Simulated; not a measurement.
# Pt2O2S2La2, r2SCAN: a self-consistent calculation at fixed positions

Program: an electronic-structure code (development build), plane waves with its own PAW datasets. The cell is a known structure type with other elements put in, at an estimated volume, with no exact symmetry. It was generated, and needn't be a real material.

## Input

Lengths are in Å, energies in eV and positions fractional. Keys for the starting density, mixing and convergence are left out.

```yaml
crystal:
  lattice:
    - [3.90071115, -0.00039042, 0.00522225]
    - [-0.00039042, 3.95261615, -0.02583268]
    - [0.01165471, -0.05765447, 8.42604365]
  atoms:
    - { symbol: Pt, position: [0.748032, 0.245261, 0.501658] }
    - { symbol: Pt, position: [0.230333, 0.761237, 0.501146] }
    - { symbol: O, position: [0.754336, 0.244084, 0.003562] }
    - { symbol: O, position: [0.250122, 0.753548, 0.001613] }
    - { symbol: S, position: [0.249885, 0.2455, 0.692928] }
    - { symbol: S, position: [0.743466, 0.741648, 0.308068] }
    - { symbol: La, position: [0.257146, 0.251896, 0.130405] }
    - { symbol: La, position: [0.755314, 0.747327, 0.864776] }
kpoints:
  mp_grid: { grid: [5, 5, 2], shift: [0.5, 0.0, 0.5] }
magnetization:
  spin_polarized: false
scf:
  occupations: { method: cold, width: 0.1205 }
  lower_state_search: "off"
hamiltonian:
  pseudopotentials: { kind: paw }
  xc: r2scan
basis:
  ecutwfc: 500
```

## Result

- Free energy: -40561.2202 eV per cell, -5070.1525 eV per atom (its zero depends on the PAW datasets)
- Energy extrapolated to zero smearing: -40561.2211 eV per cell
- Valence electrons: 82
- k-points at the start of the run: 25
- Spin: not polarised

Electrons near each atom are the smooth valence density's integral over a sphere (radii in Å: Pt 1.40, O 0.95, S 1.32, La 1.40). The spheres may overlap, only waves up to 11 Å⁻¹ are summed, and the values aren't ionic charges.

| Atom | Electrons |
|---|---|
| Pt 1 | 17.06 |
| Pt 2 | 17.06 |
| O 3 | 5.87 |
| O 4 | 5.86 |
| S 5 | 5.49 |
| S 6 | 5.46 |
| La 7 | 8.51 |
| La 8 | 8.44 |

Long-wave Fourier components of the smooth valence density, as its integral over the cell times exp(-iG·r), in electrons:

| h k l | d, Å | Re | Im |
|---|---|---|---|
| 0 0 1 | 8.425 | -13.0 | 0.30 |
| 0 0 2 | 4.213 | 30.9 | -0.85 |
| 0 1 0 | 3.952 | 1.39 | -0.04 |
| 1 0 0 | 3.901 | 1.40 | 0.09 |
| 0 1 -1 | 3.597 | 0.52 | -0.36 |
| 0 1 1 | 3.560 | -2.57 | 0.12 |
| 1 0 1 | 3.543 | -2.72 | 0.20 |
| 1 0 -1 | 3.536 | 0.21 | -0.69 |
| 0 1 -2 | 2.902 | 12.3 | -0.07 |
| 1 0 2 | 2.866 | -8.97 | 0.06 |
| 0 1 2 | 2.863 | -9.29 | -0.36 |
| 1 0 -2 | 2.858 | 11.6 | -0.32 |
| 0 0 3 | 2.808 | -13.4 | -0.19 |
| 1 -1 0 | 2.776 | -17.1 | -1.98 |

This state isn't known to be the ground state.
